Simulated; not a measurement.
# Hg2W2O8, PBE: a self-consistent calculation at fixed positions

Program: an electronic-structure code (development build), plane waves with its own PAW datasets. The cell is strained, with displaced atoms. It was generated, and needn't be a real material.

## Input

Lengths are in Å, energies in eV and positions fractional. Keys for the starting density, mixing and convergence are left out.

```yaml
crystal:
  lattice:
    - [0.120005, 6.102936, -0.025389]
    - [5.604335, -2.938093, 0.036031]
    - [1.999574, 0.060399, -4.689877]
  atoms:
    - { symbol: Hg, position: [0.505129, 0.51021, 0.983838] }
    - { symbol: Hg, position: [0.004932, 0.507786, 0.487157] }
    - { symbol: W, position: [0.171718, 0.996667, 0.765562] }
    - { symbol: W, position: [0.823264, 0.001675, 0.244703] }
    - { symbol: O, position: [0.205899, 0.191869, 0.002146] }
    - { symbol: O, position: [0.002548, 0.803254, 0.542126] }
    - { symbol: O, position: [0.813929, 0.806017, 0.017903] }
    - { symbol: O, position: [0.037999, 0.217486, 0.453574] }
    - { symbol: O, position: [0.466447, 0.221529, 0.532442] }
    - { symbol: O, position: [0.243543, 0.761321, 0.978427] }
    - { symbol: O, position: [0.52854, 0.772821, 0.483243] }
    - { symbol: O, position: [0.734754, 0.235408, 0.035159] }
kpoints:
  mp_grid: { grid: [4, 4, 4], shift: [0.0, 0.5, 0.0] }
magnetization:
  spin_polarized: false
scf:
  occupations: { method: fermi_dirac }
  lower_state_search: "off"
hamiltonian:
  pseudopotentials: { kind: paw }
  xc: pbe
basis:
  ecutwfc: 420
```

## Result

- Free energy: -52933.9591 eV per cell, -4411.1633 eV per atom (its zero depends on the PAW datasets)
- Energy extrapolated to zero smearing: -52933.9590 eV per cell
- Valence electrons: 116
- k-points at the start of the run: 32
- Spin: not polarised

Electrons near each atom are the smooth valence density's integral over a sphere (radii in Å: Hg 1.40, W 1.40, O 0.95). The spheres may overlap, only waves up to 11 Å⁻¹ are summed, and the values aren't ionic charges.

| Atom | Electrons |
|---|---|
| Hg 1 | 18.62 |
| Hg 2 | 18.71 |
| W 3 | 13.71 |
| W 4 | 13.29 |
| O 5 | 5.79 |
| O 6 | 5.80 |
| O 7 | 5.81 |
| O 8 | 5.75 |
| O 9 | 5.70 |
| O 10 | 5.73 |
| O 11 | 5.68 |
| O 12 | 5.65 |

Long-wave Fourier components of the smooth valence density, as its integral over the cell times exp(-iG·r), in electrons:

| h k l | d, Å | Re | Im |
|---|---|---|---|
| 1 0 0 | 5.343 | 13.2 | -1.69 |
| 0 1 0 | 5.218 | -2.50 | 1.83 |
| 1 -1 0 | 5.191 | 13.8 | -1.37 |
| 0 0 1 | 4.698 | 1.59 | -0.43 |
| 0 1 1 | 4.455 | -1.44 | 0.00 |
| 1 0 1 | 3.956 | -7.45 | -1.70 |
| 1 -1 -1 | 3.858 | 5.85 | -3.25 |
| 1 0 -1 | 3.215 | -38.0 | 4.10 |
| 1 -1 1 | 3.200 | 40.3 | 1.37 |
| 1 1 1 | 3.107 | 39.6 | 1.69 |
| 1 1 0 | 3.066 | 7.12 | 0.62 |
| 2 -1 0 | 3.050 | -29.2 | -1.29 |
| 1 -2 -1 | 3.000 | -36.9 | -0.54 |
| 1 -2 0 | 2.979 | 9.87 | -0.85 |

This state isn't known to be the ground state.
